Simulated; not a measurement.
# Te2Na2Ti2O, a composed functional: a self-consistent calculation at fixed positions

Program: an electronic-structure code (development build), plane waves with its own PAW datasets. The cell is a known structure type with other elements put in, then strained and with its atoms displaced. It was generated, and needn't be a real material.

## Input

Lengths are in Å, energies in eV and positions fractional. Keys for the starting density, mixing and convergence are left out.

```yaml
crystal:
  lattice:
    - [-0.019139, 4.233915, 0.032701]
    - [4.236355, -0.019139, -0.003815]
    - [2.116214, 2.042193, -8.384937]
  atoms:
    - { symbol: Te, position: [0.120742, 0.111514, 0.767713] }
    - { symbol: Te, position: [0.867295, 0.857862, 0.23714] }
    - { symbol: Na, position: [0.302844, 0.322614, 0.369725] }
    - { symbol: Na, position: [0.655125, 0.642875, 0.651887] }
    - { symbol: Ti, position: [0.486621, 0.984153, 0.002329] }
    - { symbol: Ti, position: [0.989714, 0.497461, 0.995828] }
    - { symbol: O, position: [0.499492, 0.477197, 0.00659] }
kpoints:
  mp_grid: { grid: [5, 5, 2], shift: [0.5, 0.5, 0.5] }
magnetization:
  spin_polarized: false
scf:
  occupations: { method: fermi_dirac }
  lower_state_search: "off"
hamiltonian:
  pseudopotentials: { kind: paw }
  xc: { exchange: pbe, correlation: pbe }
basis:
  ecutwfc: 420
```

## Result

- Free energy: -22505.3484 eV per cell, -3215.0498 eV per atom (its zero depends on the PAW datasets)
- Energy extrapolated to zero smearing: -22505.2687 eV per cell
- Valence electrons: 80
- k-points at the start of the run: 25
- Spin: not polarised

Electrons near each atom are the smooth valence density's integral over a sphere (radii in Å: Te 1.40, Na 1.40, Ti 1.40, O 0.95). The spheres may overlap, only waves up to 11 Å⁻¹ are summed, and the values aren't ionic charges.

| Atom | Electrons |
|---|---|
| Te 1 | 14.27 |
| Te 2 | 14.25 |
| Na 3 | 8.24 |
| Na 4 | 8.26 |
| Ti 5 | 11.01 |
| Ti 6 | 11.01 |
| O 7 | 5.68 |

Long-wave Fourier components of the smooth valence density, as its integral over the cell times exp(-iG·r), in electrons:

| h k l | d, Å | Re | Im |
|---|---|---|---|
| 0 0 1 | 8.399 | 20.2 | 0.56 |
| 0 0 2 | 4.199 | -3.18 | 0.92 |
| 1 0 0 | 4.120 | 4.86 | -0.44 |
| 0 1 1 | 4.109 | 8.57 | 1.18 |
| 0 1 0 | 4.106 | 3.45 | 0.75 |
| 1 0 1 | 4.090 | 7.18 | 0.40 |
| 1 0 -1 | 3.402 | -4.83 | 1.29 |
| 0 1 2 | 3.381 | -3.12 | -1.37 |
| 0 1 -1 | 3.376 | -4.43 | 1.07 |
| 1 0 2 | 3.352 | -2.70 | 0.75 |
| 1 -1 0 | 3.008 | 21.9 | -1.70 |
| 1 1 1 | 2.981 | 21.5 | 2.92 |
| 1 -1 -1 | 2.843 | -17.1 | -1.51 |
| 1 -1 1 | 2.821 | -15.1 | -0.92 |

This state isn't known to be the ground state.
